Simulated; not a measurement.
# Cr2V4O8, PBE +U: a self-consistent calculation at fixed positions

Program: an electronic-structure code (development build), plane waves with its own PAW datasets. The cell is a known structure type with other elements put in, at an estimated volume. It was generated, and needn't be a real material.

## Input

Lengths are in Å, energies in eV and positions fractional. Keys for the starting density, mixing and convergence are left out.

```yaml
crystal:
  lattice:
    - [0.0, 4.20932303, 4.20932303]
    - [4.20932303, 0.0, 4.20932303]
    - [4.20932303, 4.20932303, 0.0]
  atoms:
    - { symbol: Cr, position: [0.125, 0.125, 0.125], spin: 3.0 }
    - { symbol: Cr, position: [0.875, 0.875, 0.875], spin: -3.0 }
    - { symbol: V, position: [0.5, 0.5, 0.5], spin: 2.0 }
    - { symbol: V, position: [0.0, 0.5, 0.5], spin: -2.0 }
    - { symbol: V, position: [0.5, 0.5, 0.0], spin: 2.0 }
    - { symbol: V, position: [0.5, 0.0, 0.5], spin: -2.0 }
    - { symbol: O, position: [0.26265, 0.26265, 0.26265], spin: 0.0 }
    - { symbol: O, position: [0.28795, 0.73735, 0.73735], spin: 0.0 }
    - { symbol: O, position: [0.26265, 0.26265, 0.71205], spin: 0.0 }
    - { symbol: O, position: [0.73735, 0.28795, 0.73735], spin: 0.0 }
    - { symbol: O, position: [0.71205, 0.26265, 0.26265], spin: 0.0 }
    - { symbol: O, position: [0.73735, 0.73735, 0.73735], spin: 0.0 }
    - { symbol: O, position: [0.26265, 0.71205, 0.26265], spin: 0.0 }
    - { symbol: O, position: [0.73735, 0.73735, 0.28795], spin: 0.0 }
kpoints:
  mp_grid: { grid: [4, 4, 4], shift: [0.0, 0.0, 0.0] }
magnetization:
  spin_polarized: true
scf:
  occupations: { method: fermi_dirac }
hamiltonian:
  pseudopotentials: { kind: paw }
  xc: pbe
  hubbard:
    projectors: all-electron-ortho-atomic
    sites:
      - { species: Cr, l: d, u_eff: 2.43 }
      - { species: V, l: d, u_eff: 3.29 }
basis:
  ecutwfc: 420
```

## Result

- Free energy: -22940.5889 eV per cell, -1638.6135 eV per atom (its zero depends on the PAW datasets)
- Energy extrapolated to zero smearing: -22940.5855 eV per cell
- Valence electrons: 128
- k-points at the start of the run: 36 (the crystal's symmetry wasn't imposed)
- Spin: collinear
- Total spin moment of the cell: about 0.0 μB

Electrons near each atom are the smooth valence density's integral over a sphere (radii in Å: Cr 1.40, V 1.40, O 0.95). The spheres may overlap, only waves up to 11 Å⁻¹ are summed, and the values aren't ionic charges. The spin moments are the program's own, from other spheres that don't overlap.

| Atom | Electrons | Spin moment, μB |
|---|---|---|
| Cr 1 | 13.50 | 2.97 |
| Cr 2 | 13.50 | -2.97 |
| V 3 | 12.93 | 1.51 |
| V 4 | 12.92 | -1.50 |
| V 5 | 12.92 | 1.50 |
| V 6 | 12.93 | -1.51 |
| O 7 | 5.82 | 0.00 |
| O 8 | 5.82 | -0.01 |
| O 9 | 5.82 | 0.01 |
| O 10 | 5.82 | 0.00 |
| O 11 | 5.81 | -0.04 |
| O 12 | 5.82 | 0.00 |
| O 13 | 5.82 | 0.00 |
| O 14 | 5.81 | 0.04 |

Long-wave Fourier components of the smooth valence density, as its integral over the cell times exp(-iG·r), in electrons:

| h k l | d, Å | Re | Im |
|---|---|---|---|
| 0 0 1 | 4.861 | -9.78 | 0.02 |
| 0 1 0 | 4.861 | -9.90 | 0.00 |
| 1 0 0 | 4.861 | -9.78 | -0.02 |
| 1 1 1 | 4.861 | 9.90 | 0.00 |
| 1 0 1 | 4.209 | 0.04 | 0.00 |
| 0 1 -1 | 2.976 | 19.5 | 0.03 |
| 1 0 -1 | 2.976 | 19.7 | 0.09 |
| 1 1 2 | 2.976 | -19.7 | 0.06 |
| 1 2 1 | 2.976 | -19.4 | 0.02 |
| 1 -1 0 | 2.976 | 19.7 | 0.06 |
| 2 1 1 | 2.976 | -19.5 | -0.03 |
| 0 1 2 | 2.538 | -25.1 | 0.10 |
| 0 2 1 | 2.538 | -25.1 | 0.01 |
| 1 0 2 | 2.538 | -25.1 | 0.11 |

This state isn't known to be the ground state.
